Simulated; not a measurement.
# Ba4P2Cu2N2, PBE: a self-consistent calculation at fixed positions

Program: an electronic-structure code (development build), plane waves with its own PAW datasets. The cell is a known structure type with other elements put in, then strained and with its atoms displaced. It was generated, and needn't be a real material.

## Input

Lengths are in Å, energies in eV and positions fractional. Keys for the starting density, mixing and convergence are left out.

```yaml
crystal:
  lattice:
    - [6.913431, -0.003656, 0.16788]
    - [-0.002123, 4.088289, 0.06227]
    - [-2.668792, 0.131879, 8.595396]
  atoms:
    - { symbol: Ba, position: [0.795357, 0.24136, 0.029365] }
    - { symbol: Ba, position: [0.199196, 0.743112, 0.96152] }
    - { symbol: Ba, position: [0.807561, 0.246819, 0.617604] }
    - { symbol: Ba, position: [0.193989, 0.748283, 0.377929] }
    - { symbol: P, position: [0.334218, 0.234852, 0.704875] }
    - { symbol: P, position: [0.66703, 0.731569, 0.285804] }
    - { symbol: Cu, position: [0.454206, 0.242547, 0.238147] }
    - { symbol: Cu, position: [0.536971, 0.774714, 0.747277] }
    - { symbol: "N", position: [0.193688, 0.250842, 0.179333] }
    - { symbol: "N", position: [0.813237, 0.73895, 0.820792] }
kpoints:
  mp_grid: { grid: [3, 5, 2], shift: [0.0, 0.5, 0.5] }
magnetization:
  spin_polarized: false
scf:
  occupations: { method: fermi_dirac }
  lower_state_search: "off"
hamiltonian:
  pseudopotentials: { kind: paw }
  xc: pbe
basis:
  ecutwfc: 420
```

## Result

- Free energy: -39333.1362 eV per cell, -3933.3136 eV per atom (its zero depends on the PAW datasets)
- Energy extrapolated to zero smearing: -39333.0069 eV per cell
- Valence electrons: 98
- k-points at the start of the run: 15
- Spin: not polarised

Electrons near each atom are the smooth valence density's integral over a sphere (radii in Å: Ba 1.40, P 1.39, Cu 1.40, N 1.02). The spheres may overlap, only waves up to 11 Å⁻¹ are summed, and the values aren't ionic charges.

| Atom | Electrons |
|---|---|
| Ba 1 | 7.43 |
| Ba 2 | 7.44 |
| Ba 3 | 7.42 |
| Ba 4 | 7.41 |
| P 5 | 4.39 |
| P 6 | 4.34 |
| Cu 7 | 19.06 |
| Cu 8 | 18.87 |
| N 9 | 4.86 |
| N 10 | 4.77 |

Long-wave Fourier components of the smooth valence density, as its integral over the cell times exp(-iG·r), in electrons:

| h k l | d, Å | Re | Im |
|---|---|---|---|
| 0 0 1 | 8.655 | 7.24 | 0.29 |
| 1 0 0 | 6.652 | -25.2 | -0.95 |
| 1 0 -1 | 6.148 | 18.9 | -0.27 |
| 1 0 1 | 4.691 | -13.9 | -0.21 |
| 0 0 2 | 4.327 | -32.8 | -2.71 |
| 1 0 -2 | 4.188 | 30.1 | -2.10 |
| 0 1 0 | 4.087 | 3.00 | -0.17 |
| 0 1 1 | 3.740 | -29.0 | 0.80 |
| 0 1 -1 | 3.653 | 28.8 | -3.25 |
| 1 1 0 | 3.494 | -5.91 | 0.42 |
| 1 -1 0 | 3.470 | -0.28 | -0.02 |
| 2 0 -1 | 3.435 | -6.80 | -0.65 |
| 1 -1 -1 | 3.426 | 26.7 | 1.80 |
| 1 1 -1 | 3.381 | -25.6 | 2.68 |

This state isn't known to be the ground state.
